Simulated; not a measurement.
# BaIr2P2O8, PBE: a self-consistent calculation at fixed positions

Program: an electronic-structure code (development build), plane waves with its own PAW datasets. The cell is a known structure type with other elements put in, then strained and with its atoms displaced. It was generated, and needn't be a real material.

## Input

Lengths are in Å, energies in eV and positions fractional. Keys for the starting density, mixing and convergence are left out.

```yaml
crystal:
  lattice:
    - [5.012517, 0.090943, 0.107868]
    - [-2.427499, 4.689733, -0.020427]
    - [0.170613, 0.061197, 8.171056]
  atoms:
    - { symbol: Ba, position: [0.995714, 0.998766, 0.002128] }
    - { symbol: Ir, position: [0.335598, 0.673234, 0.652384] }
    - { symbol: Ir, position: [0.667323, 0.336102, 0.34954] }
    - { symbol: P, position: [0.328444, 0.663177, 0.252644] }
    - { symbol: P, position: [0.667139, 0.337383, 0.748274] }
    - { symbol: O, position: [0.438487, 0.976805, 0.227457] }
    - { symbol: O, position: [0.029968, 0.464586, 0.22801] }
    - { symbol: O, position: [0.536334, 0.564074, 0.230475] }
    - { symbol: O, position: [0.560434, 0.024244, 0.76857] }
    - { symbol: O, position: [0.974697, 0.541413, 0.772262] }
    - { symbol: O, position: [0.454072, 0.433514, 0.773219] }
    - { symbol: O, position: [0.336555, 0.670413, 0.431506] }
    - { symbol: O, position: [0.669274, 0.331093, 0.569502] }
kpoints:
  mp_grid: { grid: [4, 4, 3], shift: [0.5, 0.5, 0.5] }
magnetization:
  spin_polarized: false
scf:
  occupations: { method: fermi_dirac }
  lower_state_search: "off"
hamiltonian:
  pseudopotentials: { kind: paw }
  xc: pbe
basis:
  ecutwfc: 420
```

## Result

- Free energy: -35858.0760 eV per cell, -2758.3135 eV per atom (its zero depends on the PAW datasets)
- Energy extrapolated to zero smearing: -35857.9749 eV per cell
- Valence electrons: 102
- k-points at the start of the run: 24
- Spin: not polarised

Electrons near each atom are the smooth valence density's integral over a sphere (radii in Å: Ba 1.40, Ir 1.40, P 1.39, O 0.95). The spheres may overlap, only waves up to 11 Å⁻¹ are summed, and the values aren't ionic charges.

| Atom | Electrons |
|---|---|
| Ba 1 | 7.27 |
| Ir 2 | 16.82 |
| Ir 3 | 16.78 |
| P 4 | 12.24 |
| P 5 | 11.93 |
| O 6 | 5.96 |
| O 7 | 6.14 |
| O 8 | 6.21 |
| O 9 | 5.99 |
| O 10 | 6.10 |
| O 11 | 6.17 |
| O 12 | 6.14 |
| O 13 | 6.15 |

Long-wave Fourier components of the smooth valence density, as its integral over the cell times exp(-iG·r), in electrons:

| h k l | d, Å | Re | Im |
|---|---|---|---|
| 0 0 1 | 8.165 | -16.0 | 0.02 |
| 0 1 0 | 4.733 | -25.1 | 0.55 |
| 1 0 0 | 4.490 | -25.3 | -0.16 |
| 1 -1 0 | 4.364 | -25.2 | -0.02 |
| 0 1 1 | 4.119 | 9.47 | 0.33 |
| 0 0 2 | 4.082 | -31.2 | -0.03 |
| 0 1 -1 | 4.071 | 21.6 | -0.60 |
| 1 0 1 | 4.010 | 21.9 | -0.41 |
| 1 -1 1 | 3.899 | 9.87 | -0.20 |
| 1 0 -1 | 3.863 | 9.39 | -0.06 |
| 1 -1 -1 | 3.801 | 20.9 | 0.65 |
| 0 1 2 | 3.112 | 25.2 | -1.32 |
| 1 0 2 | 3.089 | 2.44 | 0.65 |
| 0 1 -2 | 3.071 | 2.22 | 0.70 |

This state isn't known to be the ground state.
